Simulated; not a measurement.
# Ga3Tl2, PBE: a self-consistent calculation at fixed positions

Program: an electronic-structure code (development build), plane waves with its own PAW datasets. The cell is a known structure type with other elements put in, at an estimated volume. It was generated, and needn't be a real material.

## Input

Lengths are in Å, energies in eV and positions fractional. Keys for the starting density, mixing and convergence are left out.

```yaml
crystal:
  lattice:
    - [4.472114, 0.0, 0.0]
    - [-2.236057, 3.872967, 0.0]
    - [0.0, 0.0, 6.9376]
  atoms:
    - { symbol: Ga, position: [0.3333, 0.6667, 0.63] }
    - { symbol: Ga, position: [0.6667, 0.3333, 0.37] }
    - { symbol: Ga, position: [0.0, 0.0, 0.0] }
    - { symbol: Tl, position: [0.3333, 0.6667, 0.235] }
    - { symbol: Tl, position: [0.6667, 0.3333, 0.765] }
kpoints:
  mp_grid: { grid: [5, 5, 3], shift: [0.0, 0.0, 0.0] }
magnetization:
  spin_polarized: false
scf:
  occupations: { method: fermi_dirac, width: 0.0817 }
  lower_state_search: "off"
hamiltonian:
  pseudopotentials: { kind: paw }
  xc: pbe
basis:
  ecutwfc: 420
```

## Result

- Free energy: -34235.8337 eV per cell, -6847.1667 eV per atom (its zero depends on the PAW datasets)
- Energy extrapolated to zero smearing: -34235.8113 eV per cell
- Valence electrons: 65
- k-points at the start of the run: 24
- Spin: not polarised

Electrons near each atom are the smooth valence density's integral over a sphere (radii in Å: Ga 1.40, Tl 1.40). The spheres may overlap, only waves up to 11 Å⁻¹ are summed, and the values aren't ionic charges.

| Atom | Electrons |
|---|---|
| Ga 1 | 11.94 |
| Ga 2 | 11.94 |
| Ga 3 | 11.70 |
| Tl 4 | 11.43 |
| Tl 5 | 11.43 |

Long-wave Fourier components of the smooth valence density, as its integral over the cell times exp(-iG·r), in electrons:

| h k l | d, Å | Re | Im |
|---|---|---|---|
| 0 0 1 | 6.938 | -2.26 | 0.00 |
| 1 0 0 | 3.873 | -8.69 | 0.00 |
| 0 1 0 | 3.873 | -8.69 | 0.00 |
| 1 -1 0 | 3.873 | -8.71 | 0.00 |
| 0 0 2 | 3.469 | -7.10 | 0.00 |
| 1 0 1 | 3.382 | 14.2 | 0.00 |
| 1 0 -1 | 3.382 | 16.7 | 0.00 |
| 0 1 1 | 3.382 | 16.7 | 0.00 |
| 0 1 -1 | 3.382 | 14.2 | 0.00 |
| 1 -1 1 | 3.382 | 16.7 | 0.00 |
| 1 -1 -1 | 3.382 | 14.3 | 0.00 |
| 0 1 2 | 2.584 | 30.6 | 0.00 |
| 0 1 -2 | 2.584 | -1.72 | 0.00 |
| 1 0 2 | 2.584 | -1.72 | 0.00 |

This state isn't known to be the ground state.
